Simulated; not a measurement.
# Ni4Pr2, BLYP: a self-consistent calculation at fixed positions

Program: an electronic-structure code (development build), plane waves with its own PAW datasets. The cell is disordered. It was generated, and needn't be a real material.

## Input

Lengths are in Å, energies in eV and positions fractional. Keys for the starting density, mixing and convergence are left out.

```yaml
crystal:
  lattice:
    - [4.724043, -0.336168, 0.45231]
    - [0.578866, 4.057256, -0.436176]
    - [0.109348, 1.096823, 5.494794]
  atoms:
    - { symbol: Ni, position: [0.732752, 0.754974, 0.696265] }
    - { symbol: Ni, position: [0.553845, 0.257113, 0.791591] }
    - { symbol: Ni, position: [0.648282, 0.452974, 0.143603] }
    - { symbol: Ni, position: [0.884799, 0.229736, 0.464774] }
    - { symbol: Pr, position: [0.058744, 0.010078, 0.989615] }
    - { symbol: Pr, position: [0.263484, 0.698751, 0.481997] }
kpoints:
  mp_grid: { grid: [4, 5, 3], shift: [0.5, 0.0, 0.5] }
magnetization:
  spin_polarized: false
scf:
  occupations: { method: fermi_dirac, width: 0.0116 }
  lower_state_search: "off"
hamiltonian:
  pseudopotentials: { kind: paw }
  xc: blyp
basis:
  ecutwfc: 420
```

## Result

- Free energy: -37300.8974 eV per cell, -6216.8162 eV per atom (its zero depends on the PAW datasets)
- Energy extrapolated to zero smearing: -37300.8909 eV per cell
- Valence electrons: 98
- k-points at the start of the run: 30
- Spin: not polarised

Electrons near each atom are the smooth valence density's integral over a sphere (radii in Å: Ni 1.38, Pr 1.40). The spheres may overlap, only waves up to 11 Å⁻¹ are summed, and the values aren't ionic charges.

| Atom | Electrons |
|---|---|
| Ni 1 | 17.98 |
| Ni 2 | 18.00 |
| Ni 3 | 17.65 |
| Ni 4 | 17.86 |
| Pr 5 | 10.59 |
| Pr 6 | 10.66 |

Long-wave Fourier components of the smooth valence density, as its integral over the cell times exp(-iG·r), in electrons:

| h k l | d, Å | Re | Im |
|---|---|---|---|
| 0 0 1 | 5.556 | -7.05 | 14.4 |
| 1 0 0 | 4.728 | -6.74 | 32.4 |
| 0 1 0 | 4.099 | -7.51 | -12.7 |
| 1 0 1 | 3.780 | -20.1 | -11.3 |
| 1 0 -1 | 3.445 | -4.69 | 8.42 |
| 0 1 1 | 3.443 | -7.40 | 7.11 |
| 1 1 0 | 3.179 | 24.4 | -6.72 |
| 0 1 -1 | 3.170 | 2.88 | -13.9 |
| 1 -1 0 | 3.021 | 6.81 | -12.3 |
| 1 1 1 | 2.928 | -16.8 | -15.1 |
| 0 0 2 | 2.778 | -3.00 | -7.00 |
| 1 -1 -1 | 2.658 | 9.80 | -32.1 |
| 1 -1 1 | 2.650 | 16.4 | -17.4 |
| 1 1 -1 | 2.616 | 20.1 | 21.6 |

This state isn't known to be the ground state.
